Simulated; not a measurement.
# Pd6Sc2H2O4In2, r2SCAN: a self-consistent calculation at fixed positions

Program: an electronic-structure code (development build), plane waves with its own PAW datasets. The cell is a stack of two films. It was generated, and needn't be a real material.

## Input

Lengths are in Å, energies in eV and positions fractional. Keys for the starting density, mixing and convergence are left out.

```yaml
crystal:
  lattice:
    - [4.569761, -0.029356, 0.007428]
    - [-0.02713, 4.219277, -0.007963]
    - [0.018237, -0.021157, 11.214684]
  atoms:
    - { symbol: Pd, position: [0.429644, 0.690514, 0.068453] }
    - { symbol: Pd, position: [0.432998, 0.694895, 0.349507] }
    - { symbol: Pd, position: [0.930735, 0.685157, 0.208823] }
    - { symbol: Pd, position: [0.929174, 0.685075, 0.492105] }
    - { symbol: Pd, position: [0.425541, 0.190236, 0.209454] }
    - { symbol: Pd, position: [0.42385, 0.200051, 0.487022] }
    - { symbol: Sc, position: [0.922348, 0.192274, 0.070563] }
    - { symbol: Sc, position: [0.929956, 0.18124, 0.34915] }
    - { symbol: H, position: [0.147881, 0.84973, 0.687871] }
    - { symbol: H, position: [0.637903, 0.421549, 0.864736] }
    - { symbol: O, position: [0.263773, 0.660534, 0.688936] }
    - { symbol: O, position: [0.759221, 0.622776, 0.863528] }
    - { symbol: O, position: [0.98667, 0.107433, 0.686118] }
    - { symbol: O, position: [0.48539, 0.154918, 0.861595] }
    - { symbol: In, position: [0.622917, 0.895168, 0.687576] }
    - { symbol: In, position: [0.122008, 0.366781, 0.865384] }
kpoints:
  mp_grid: { grid: [4, 4, 2], shift: [0.5, 0.0, 0.5] }
magnetization:
  spin_polarized: false
scf:
  occupations: { method: fermi_dirac }
  lower_state_search: "off"
hamiltonian:
  pseudopotentials: { kind: paw }
  xc: r2scan
basis:
  ecutwfc: 500
```

## Result

- Free energy: -59724.2896 eV per cell, -3732.7681 eV per atom (its zero depends on the PAW datasets)
- Energy extrapolated to zero smearing: -59724.2319 eV per cell
- Valence electrons: 182
- k-points at the start of the run: 16
- Spin: not polarised

Electrons near each atom are the smooth valence density's integral over a sphere (radii in Å: Pd 1.40, Sc 1.40, H 0.66, O 0.95, In 1.40). The spheres may overlap, only waves up to 11 Å⁻¹ are summed, and the values aren't ionic charges.

| Atom | Electrons |
|---|---|
| Pd 1 | 17.28 |
| Pd 2 | 17.46 |
| Pd 3 | 17.49 |
| Pd 4 | 17.27 |
| Pd 5 | 17.50 |
| Pd 6 | 17.31 |
| Sc 7 | 9.60 |
| Sc 8 | 9.73 |
| H 9 | 1.21 |
| H 10 | 1.10 |
| O 11 | 5.94 |
| O 12 | 5.87 |
| O 13 | 5.76 |
| O 14 | 5.76 |
| In 15 | 12.02 |
| In 16 | 11.91 |

Long-wave Fourier components of the smooth valence density, as its integral over the cell times exp(-iG·r), in electrons:

| h k l | d, Å | Re | Im |
|---|---|---|---|
| 0 0 1 | 11.215 | -10.1 | -28.1 |
| 0 0 2 | 5.607 | -7.33 | -0.33 |
| 1 0 0 | 4.569 | -11.8 | -5.92 |
| 1 0 1 | 4.236 | -4.37 | 4.95 |
| 1 0 -1 | 4.227 | 3.27 | -8.87 |
| 0 1 0 | 4.219 | -4.19 | 11.0 |
| 0 1 -1 | 3.954 | -14.5 | -10.8 |
| 0 1 1 | 3.944 | -2.88 | -0.53 |
| 0 0 3 | 3.738 | -18.2 | -9.27 |
| 1 0 2 | 3.548 | 1.58 | -1.59 |
| 1 0 -2 | 3.537 | -3.37 | -1.30 |
| 0 1 -2 | 3.377 | -17.7 | 9.87 |
| 0 1 2 | 3.365 | 4.05 | -13.8 |
| 1 -1 0 | 3.120 | 0.79 | 1.90 |

This state isn't known to be the ground state.
